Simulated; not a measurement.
# K4F8O2Sc2, PBE: a self-consistent calculation at fixed positions

Program: an electronic-structure code (development build), plane waves with its own PAW datasets. The cell is a slab in vacuum. It was generated, and needn't be a real material.

## Input

Lengths are in Å, energies in eV and positions fractional. Keys for the starting density, mixing and convergence are left out.

```yaml
crystal:
  lattice:
    - [6.293884, 0.0, 0.0]
    - [3.447278, -9.441461, 0.0]
    - [0.0, 0.0, 20.82522993]
  atoms:
    - { symbol: K, position: [0.778026, 0.423289, 0.59184124] }
    - { symbol: K, position: [0.56988, 0.810447, 0.54528891] }
    - { symbol: F, position: [0.779272, 0.974648, 0.50012671] }
    - { symbol: F, position: [0.447221, 0.512481, 0.52042085] }
    - { symbol: F, position: [0.925054, 0.714269, 0.42662788] }
    - { symbol: F, position: [0.15275, 0.191867, 0.41433502] }
    - { symbol: F, position: [0.37597, 0.706906, 0.41903565] }
    - { symbol: F, position: [0.669227, 0.179304, 0.40815876] }
    - { symbol: F, position: [0.210996, 0.99275, 0.49926495] }
    - { symbol: F, position: [0.996633, 0.515829, 0.51639684] }
    - { symbol: O, position: [0.909983, 0.210547, 0.50544183] }
    - { symbol: O, position: [0.255159, 0.481585, 0.41187214] }
    - { symbol: K, position: [0.350426, 0.218742, 0.51862844] }
    - { symbol: K, position: [0.754117, 0.448266, 0.41182663] }
    - { symbol: Sc, position: [0.9668, 0.063304, 0.44453357] }
    - { symbol: Sc, position: [0.173747, 0.635876, 0.4806728] }
kpoints:
  mp_grid: { grid: [3, 2, 1], shift: [0.5, 0.0, 0.0] }
magnetization:
  spin_polarized: false
scf:
  occupations: { method: fermi_dirac }
  lower_state_search: "off"
hamiltonian:
  pseudopotentials: { kind: paw }
  xc: pbe
efield:
  axis: 3
  dipole_correction: true
basis:
  ecutwfc: 420
```

## Result

- Free energy: -18036.0623 eV per cell, -1127.2539 eV per atom (its zero depends on the PAW datasets)
- Energy extrapolated to zero smearing: -18035.8408 eV per cell
- Valence electrons: 126
- k-points at the start of the run: 4
- Spin: not polarised

Electrons near each atom are the smooth valence density's integral over a sphere (radii in Å: K 1.40, F 0.96, O 0.95, Sc 1.40). The spheres may overlap, only waves up to 11 Å⁻¹ are summed, and the values aren't ionic charges.

| Atom | Electrons |
|---|---|
| K 1 | 7.87 |
| K 2 | 7.81 |
| F 3 | 6.69 |
| F 4 | 6.73 |
| F 5 | 6.70 |
| F 6 | 6.64 |
| F 7 | 6.64 |
| F 8 | 6.67 |
| F 9 | 6.76 |
| F 10 | 6.70 |
| O 11 | 5.51 |
| O 12 | 5.33 |
| K 13 | 7.82 |
| K 14 | 7.79 |
| Sc 15 | 10.47 |
| Sc 16 | 10.38 |

Long-wave Fourier components of the smooth valence density, as its integral over the cell times exp(-iG·r), in electrons:

| h k l | d, Å | Re | Im |
|---|---|---|---|
| 0 0 1 | 20.825 | -116 | -17.1 |
| 0 0 2 | 10.413 | 90.3 | 28.5 |
| 0 1 0 | 9.441 | -10.1 | -6.48 |
| 0 1 1 | 8.599 | 6.14 | 4.15 |
| 0 1 -1 | 8.599 | 9.41 | 5.91 |
| 0 1 2 | 6.994 | 0.54 | 0.40 |
| 0 1 -2 | 6.994 | -4.31 | -3.16 |
| 0 0 3 | 6.942 | -56.3 | -30.8 |
| 1 1 0 | 6.026 | 11.7 | -3.31 |
| 1 0 0 | 5.912 | 13.0 | -0.14 |
| 1 1 1 | 5.788 | -5.02 | -4.00 |
| 1 1 -1 | 5.788 | -15.6 | 7.99 |
| 1 0 1 | 5.687 | -16.5 | -3.84 |
| 1 0 -1 | 5.687 | -8.39 | 6.89 |

This state isn't known to be the ground state.
